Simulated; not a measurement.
# GeNaI3, a composed functional: a self-consistent calculation at fixed positions

Program: an electronic-structure code (development build), plane waves with its own PAW datasets. The cell is a crystal's, with a point defect. It was generated, and needn't be a real material.

## Input

Lengths are in Å, energies in eV and positions fractional. Keys for the starting density, mixing and convergence are left out.

```yaml
crystal:
  lattice:
    - [5.845964, 0.099254, -0.09179]
    - [0.099254, 5.84129, -0.061115]
    - [-0.09179, -0.061115, 5.800939]
  atoms:
    - { symbol: Ge, position: [0.006748, 0.981758, 0.012128] }
    - { symbol: Na, position: [0.532138, 0.477395, 0.482932] }
    - { symbol: I, position: [0.502326, 0.978624, 0.01922] }
    - { symbol: I, position: [0.025401, 0.519854, 0.99544] }
    - { symbol: I, position: [0.019921, 0.975135, 0.523107] }
kpoints:
  mp_grid: { grid: [2, 2, 2], shift: [0, 0, 0] }
magnetization:
  spin_polarized: false
scf:
  occupations: { method: fermi_dirac }
hamiltonian:
  pseudopotentials: { kind: paw }
  xc:
    exchange: pbe
    correlation: pbe
    exx: { coeff: 0.288, omega: 0.241 }
basis:
  ecutwfc: 420
```

## Result

The hybrid ran on the mesh above. Its free energy and density were then corrected to a 3×3×3 mesh, by adding the change that a PBE run showed between the two meshes.

- Free energy: -28340.0229 eV per cell, -5668.0046 eV per atom (its zero depends on the PAW datasets)
- Valence electrons: 74
- k-points at the start of the run: 8
- Spin: not polarised

Electrons near each atom are the smooth valence density's integral over a sphere (radii in Å: Ge 1.40, Na 1.40, I 1.40). The spheres may overlap, only waves up to 11 Å⁻¹ are summed, and the values aren't ionic charges.

| Atom | Electrons |
|---|---|
| Ge 1 | 12.52 |
| Na 2 | 8.01 |
| I 3 | 15.12 |
| I 4 | 15.12 |
| I 5 | 15.13 |

Long-wave Fourier components of the smooth valence density, as its integral over the cell times exp(-iG·r), in electrons:

| h k l | d, Å | Re | Im |
|---|---|---|---|
| 1 0 0 | 5.841 | 18.9 | -2.87 |
| 0 1 0 | 5.838 | 18.9 | 6.33 |
| 0 0 1 | 5.798 | 19.0 | -1.02 |
| 1 1 0 | 4.200 | 6.10 | 2.81 |
| 1 0 -1 | 4.180 | 5.00 | -5.84 |
| 0 1 -1 | 4.156 | 5.67 | 3.69 |
| 0 1 1 | 4.073 | 5.39 | 3.44 |
| 1 -1 0 | 4.062 | 4.67 | -5.30 |
| 1 0 1 | 4.053 | 5.90 | 1.45 |
| 1 1 -1 | 3.462 | -29.6 | 1.46 |
| 1 1 1 | 3.343 | -29.4 | 3.69 |
| 1 -1 -1 | 3.338 | -29.1 | 4.68 |
| 1 -1 1 | 3.315 | -28.4 | 6.81 |
| 2 0 0 | 2.921 | 44.2 | -9.18 |

This state isn't known to be the ground state.
